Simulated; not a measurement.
# Ba3FeO, r2SCAN0: a self-consistent calculation at fixed positions

Program: an electronic-structure code (development build), plane waves with its own PAW datasets. The cell is a known structure type with other elements put in, at an estimated volume. It was generated, and needn't be a real material.

## Input

Lengths are in Å, energies in eV and positions fractional. Keys for the starting density, mixing and convergence are left out.

```yaml
crystal:
  lattice:
    - [5.235098, 0.0, 0.0]
    - [0.0, 5.235098, 0.0]
    - [0.0, 0.0, 5.235098]
  atoms:
    - { symbol: Ba, position: [0.5, 0.0, 0.0] }
    - { symbol: Ba, position: [0.0, 0.5, 0.0] }
    - { symbol: Ba, position: [0.0, 0.0, 0.5] }
    - { symbol: Fe, position: [0.5, 0.5, 0.5], spin: 4.0 }
    - { symbol: O, position: [0.0, 0.0, 0.0] }
kpoints:
  mp_grid: { grid: [4, 4, 4], shift: [0, 0, 0] }
magnetization:
  spin_polarized: true
scf:
  occupations: { method: gaussian, width: 0.2243 }
hamiltonian:
  pseudopotentials: { kind: paw }
  xc: r2scan0
basis:
  ecutwfc: 500
```

## Result

- Free energy: -22946.9086 eV per cell, -4589.3817 eV per atom (its zero depends on the PAW datasets)
- Energy extrapolated to zero smearing: -22946.9039 eV per cell
- Valence electrons: 52
- k-points at the start of the run: 10
- Spin: collinear
- Total spin moment of the cell: about 4.9 μB

Electrons near each atom are the smooth valence density's integral over a sphere (radii in Å: Ba 1.40, Fe 1.40, O 0.95). The spheres may overlap, only waves up to 11 Å⁻¹ are summed, and the values aren't ionic charges. The spin moments are the program's own, from other spheres that don't overlap.

| Atom | Electrons | Spin moment, μB |
|---|---|---|
| Ba 1 | 7.43 | 0.06 |
| Ba 2 | 7.43 | 0.06 |
| Ba 3 | 7.43 | 0.06 |
| Fe 4 | 15.03 | 3.67 |
| O 5 | 5.74 | 0.00 |

Long-wave Fourier components of the smooth valence density, as its integral over the cell times exp(-iG·r), in electrons:

| h k l | d, Å | Re | Im |
|---|---|---|---|
| 0 0 1 | 5.235 | -2.03 | 0.00 |
| 0 1 0 | 5.235 | -2.03 | 0.00 |
| 1 0 0 | 5.235 | -2.03 | 0.00 |
| 0 1 1 | 3.702 | 13.1 | 0.00 |
| 0 1 -1 | 3.702 | 13.1 | 0.00 |
| 1 0 1 | 3.702 | 13.1 | 0.00 |
| 1 0 -1 | 3.702 | 13.1 | 0.00 |
| 1 1 0 | 3.702 | 13.1 | 0.00 |
| 1 -1 0 | 3.702 | 13.1 | 0.00 |
| 1 1 1 | 3.022 | -17.0 | 0.00 |
| 1 1 -1 | 3.022 | -17.0 | 0.00 |
| 1 -1 1 | 3.022 | -17.0 | 0.00 |
| 1 -1 -1 | 3.022 | -17.0 | 0.00 |
| 0 0 2 | 2.618 | 22.5 | 0.00 |

A later search on this cell and these settings reached a state 13 meV per atom lower, so the state above isn't the ground state. A hybrid can settle in a wrong state on a partly filled d or f shell, so these values are doubtful.
